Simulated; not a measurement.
# O8K4As4, PBE: a self-consistent calculation at fixed positions

Program: an electronic-structure code (development build), plane waves with its own PAW datasets. The cell is strained, with displaced atoms. It was generated, and needn't be a real material.

## Input

Lengths are in Å, energies in eV and positions fractional. Keys for the starting density, mixing and convergence are left out.

```yaml
crystal:
  lattice:
    - [7.150438, 0.03485, -0.049929]
    - [0.036454, 7.347311, -0.095191]
    - [-0.037646, -0.068615, 5.276274]
  atoms:
    - { symbol: O, position: [0.262581, 0.051061, 0.211966] }
    - { symbol: O, position: [0.713206, 0.919921, 0.751804] }
    - { symbol: O, position: [0.273004, 0.435342, 0.760148] }
    - { symbol: O, position: [0.712427, 0.574873, 0.272344] }
    - { symbol: K, position: [0.367822, 0.363091, 0.234737] }
    - { symbol: K, position: [0.623301, 0.590797, 0.776785] }
    - { symbol: K, position: [0.360819, 0.078051, 0.753235] }
    - { symbol: K, position: [0.666782, 0.918133, 0.271595] }
    - { symbol: O, position: [0.291919, 0.770612, 0.991422] }
    - { symbol: O, position: [0.737563, 0.275641, 0.527175] }
    - { symbol: O, position: [0.767104, 0.247623, 0.019557] }
    - { symbol: O, position: [0.248281, 0.738055, 0.508516] }
    - { symbol: As, position: [0.112806, 0.878775, 0.2593] }
    - { symbol: As, position: [0.891498, 0.134618, 0.732021] }
    - { symbol: As, position: [0.138527, 0.659066, 0.733412] }
    - { symbol: As, position: [0.857524, 0.376617, 0.24756] }
kpoints:
  mp_grid: { grid: [3, 3, 4], shift: [0.0, 0.0, 0.5] }
magnetization:
  spin_polarized: false
scf:
  occupations: { method: fermi_dirac }
  lower_state_search: "off"
hamiltonian:
  pseudopotentials: { kind: paw }
  xc: pbe
basis:
  ecutwfc: 420
```

## Result

- Free energy: -30115.1485 eV per cell, -1882.1968 eV per atom (its zero depends on the PAW datasets)
- Energy extrapolated to zero smearing: -30115.1482 eV per cell
- Valence electrons: 144
- k-points at the start of the run: 18
- Spin: not polarised

Electrons near each atom are the smooth valence density's integral over a sphere (radii in Å: O 0.95, K 1.40, As 1.40). The spheres may overlap, only waves up to 11 Å⁻¹ are summed, and the values aren't ionic charges.

| Atom | Electrons |
|---|---|
| O 1 | 5.75 |
| O 2 | 5.52 |
| O 3 | 5.60 |
| O 4 | 5.67 |
| K 5 | 7.89 |
| K 6 | 7.90 |
| K 7 | 7.90 |
| K 8 | 7.91 |
| O 9 | 5.63 |
| O 10 | 5.71 |
| O 11 | 5.87 |
| O 12 | 5.97 |
| As 13 | 14.76 |
| As 14 | 14.29 |
| As 15 | 15.63 |
| As 16 | 15.53 |

Long-wave Fourier components of the smooth valence density, as the integral over the cell of the density times exp(-iG·r), in electrons:

| h k l | d, Å | Re | Im |
|---|---|---|---|
| 0 1 0 | 7.345 | 3.22 | 1.00 |
| 1 0 0 | 7.150 | 13.1 | 0.30 |
| 0 0 1 | 5.275 | -1.19 | 1.05 |
| 1 1 0 | 5.148 | 30.5 | -4.35 |
| 1 -1 0 | 5.099 | -22.8 | -3.52 |
| 0 1 -1 | 4.338 | 4.27 | -1.61 |
| 1 0 -1 | 4.273 | -8.40 | -0.65 |
| 0 1 1 | 4.233 | -2.66 | -2.11 |
| 1 0 1 | 4.216 | 1.27 | -3.41 |
| 1 1 -1 | 3.737 | 18.3 | -7.09 |
| 1 -1 1 | 3.681 | -24.3 | -2.81 |
| 0 2 0 | 3.673 | -3.41 | 4.55 |
| 1 -1 -1 | 3.651 | 28.6 | 3.24 |
| 1 1 1 | 3.633 | -22.5 | -1.71 |

This state isn't known to be the ground state.
